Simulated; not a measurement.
# Si4Ta4Ir4, PBE: a self-consistent calculation at fixed positions

Program: an electronic-structure code (development build), plane waves with its own PAW datasets. The cell is strained, with displaced atoms. It was generated, and needn't be a real material.

## Input

Lengths are in Å, energies in eV and positions fractional. Keys for the starting density, mixing and convergence are left out.

```yaml
crystal:
  lattice:
    - [6.25525, 0.131761, 0.109012]
    - [0.078194, 3.751929, 0.131321]
    - [0.12416, 0.25203, 7.200171]
  atoms:
    - { symbol: Si, position: [0.736419, 0.248821, 0.376316] }
    - { symbol: Si, position: [0.768535, 0.754933, 0.8764] }
    - { symbol: Si, position: [0.23192, 0.229213, 0.137389] }
    - { symbol: Si, position: [0.265215, 0.744592, 0.625562] }
    - { symbol: Ta, position: [0.975691, 0.2544, 0.676826] }
    - { symbol: Ta, position: [0.527978, 0.757954, 0.176476] }
    - { symbol: Ta, position: [0.479042, 0.250633, 0.834447] }
    - { symbol: Ta, position: [0.028922, 0.752496, 0.332831] }
    - { symbol: Ir, position: [0.356325, 0.252618, 0.426678] }
    - { symbol: Ir, position: [0.151869, 0.76164, 0.934266] }
    - { symbol: Ir, position: [0.84828, 0.247435, 0.062813] }
    - { symbol: Ir, position: [0.651638, 0.733102, 0.564849] }
kpoints:
  mp_grid: { grid: [3, 5, 3], shift: [0.5, 0.5, 0.5] }
magnetization:
  spin_polarized: false
scf:
  occupations: { method: fermi_dirac }
  lower_state_search: "off"
hamiltonian:
  pseudopotentials: { kind: paw }
  xc: pbe
basis:
  ecutwfc: 420
```

## Result

- Free energy: -90021.7142 eV per cell, -7501.8095 eV per atom (its zero depends on the PAW datasets)
- Energy extrapolated to zero smearing: -90021.6522 eV per cell
- Valence electrons: 136
- k-points at the start of the run: 23
- Spin: not polarised

Electrons near each atom are the smooth valence density's integral over a sphere (radii in Å: Si 1.40, Ta 1.40, Ir 1.40). The spheres may overlap, only waves up to 11 Å⁻¹ are summed, and the values aren't ionic charges.

| Atom | Electrons |
|---|---|
| Si 1 | 4.53 |
| Si 2 | 4.51 |
| Si 3 | 4.52 |
| Si 4 | 4.44 |
| Ta 5 | 11.37 |
| Ta 6 | 11.39 |
| Ta 7 | 11.32 |
| Ta 8 | 11.39 |
| Ir 9 | 16.58 |
| Ir 10 | 16.49 |
| Ir 11 | 16.54 |
| Ir 12 | 16.52 |

Long-wave Fourier components of the smooth valence density, as the integral over the cell of the density times exp(-iG·r), in electrons:

| h k l | d, Å | Re | Im |
|---|---|---|---|
| 0 0 1 | 7.184 | 0.35 | -0.70 |
| 1 0 0 | 6.249 | -0.52 | 0.60 |
| 1 0 1 | 4.793 | 11.0 | 1.23 |
| 1 0 -1 | 4.641 | 12.4 | -1.37 |
| 0 1 0 | 3.743 | 0.16 | -0.08 |
| 0 0 2 | 3.592 | 13.5 | 2.27 |
| 0 1 1 | 3.417 | 6.60 | -2.02 |
| 1 1 0 | 3.269 | 1.51 | -0.91 |
| 0 1 -1 | 3.229 | -1.37 | -0.10 |
| 1 0 2 | 3.159 | 23.9 | 0.39 |
| 1 -1 0 | 3.155 | 0.34 | -1.79 |
| 2 0 0 | 3.124 | 8.45 | -0.64 |
| 1 0 -2 | 3.071 | -23.2 | 1.74 |
| 1 1 1 | 3.066 | 25.5 | 1.02 |

This state isn't known to be the ground state.
